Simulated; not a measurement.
# Ta4Au4Pb2, a composed functional +U: a self-consistent calculation at fixed positions

Program: an electronic-structure code (development build), plane waves with its own PAW datasets. The cell is a known structure type with other elements put in, then strained and with its atoms displaced. It was generated, and needn't be a real material.

## Input

Lengths are in Å, energies in eV and positions fractional. Keys for the starting density, mixing and convergence are left out.

```yaml
crystal:
  lattice:
    - [7.382629, -0.000461, -0.025141]
    - [-0.000461, 7.452218, 0.070375]
    - [-0.011965, 0.033492, 3.510555]
  atoms:
    - { symbol: Ta, position: [0.168923, 0.702384, 0.523648] }
    - { symbol: Ta, position: [0.323866, 0.172666, 0.48031] }
    - { symbol: Ta, position: [0.846375, 0.313229, 0.484219] }
    - { symbol: Ta, position: [0.664678, 0.835001, 0.480821] }
    - { symbol: Au, position: [0.620779, 0.125881, 0.93644] }
    - { symbol: Au, position: [0.881162, 0.621995, 0.973203] }
    - { symbol: Au, position: [0.378504, 0.882894, 0.025578] }
    - { symbol: Au, position: [0.118853, 0.381553, 0.004522] }
    - { symbol: Pb, position: [0.00283, 0.996671, 0.990382] }
    - { symbol: Pb, position: [0.500872, 0.49669, 0.967556] }
kpoints:
  mp_grid: { grid: [3, 3, 5], shift: [0.5, 0.0, 0.0] }
magnetization:
  spin_polarized: false
scf:
  occupations: { method: fermi_dirac }
  lower_state_search: "off"
hamiltonian:
  pseudopotentials: { kind: paw }
  xc:
    exchange: { pbe: { weight: 1.0, kappa: 0.957, mu: 0.1079 } }
    correlation: lda
  hubbard:
    projectors: all-electron-ortho-atomic
    sites: [{ species: Ta, l: d, u_eff: 4.0 }]
basis:
  ecutwfc: 420
```

## Result

- Free energy: -115245.0913 eV per cell, -11524.5091 eV per atom (its zero depends on the PAW datasets)
- Energy extrapolated to zero smearing: -115244.9809 eV per cell
- Valence electrons: 156
- k-points at the start of the run: 23
- Spin: not polarised

Electrons near each atom are the smooth valence density's integral over a sphere (radii in Å: Ta 1.40, Au 1.40, Pb 1.40). The spheres may overlap, only waves up to 11 Å⁻¹ are summed, and the values aren't ionic charges.

| Atom | Electrons |
|---|---|
| Ta 1 | 11.05 |
| Ta 2 | 11.04 |
| Ta 3 | 11.04 |
| Ta 4 | 11.02 |
| Au 5 | 18.27 |
| Au 6 | 18.23 |
| Au 7 | 18.35 |
| Au 8 | 18.28 |
| Pb 9 | 12.24 |
| Pb 10 | 12.16 |

Eigenvalues of the Hubbard occupation matrices (for one spin):

- Ta 1 5d: 0.23 0.27 0.34 0.56 0.65
- Ta 2 5d: 0.21 0.29 0.39 0.54 0.62
- Ta 3 5d: 0.23 0.26 0.33 0.57 0.65
- Ta 4 5d: 0.20 0.29 0.37 0.54 0.63

Long-wave Fourier components of the smooth valence density, as its integral over the cell times exp(-iG·r), in electrons:

| h k l | d, Å | Re | Im |
|---|---|---|---|
| 0 1 0 | 7.451 | 3.16 | -0.30 |
| 1 0 0 | 7.383 | 1.46 | -1.18 |
| 1 -1 0 | 5.244 | -21.1 | -1.07 |
| 1 1 0 | 5.244 | -19.1 | -0.85 |
| 0 2 0 | 3.726 | 0.20 | 2.28 |
| 2 0 0 | 3.691 | 5.83 | -0.35 |
| 0 0 1 | 3.510 | 38.2 | 5.68 |
| 1 -2 0 | 3.326 | -18.0 | -0.19 |
| 1 2 0 | 3.326 | 14.2 | 0.73 |
| 2 -1 0 | 3.308 | 9.82 | -0.39 |
| 2 1 0 | 3.308 | -14.3 | -1.40 |
| 0 1 1 | 3.199 | -1.32 | -1.17 |
| 1 0 -1 | 3.178 | 5.28 | 0.78 |
| 1 0 1 | 3.162 | -4.51 | -1.22 |

This state isn't known to be the ground state.
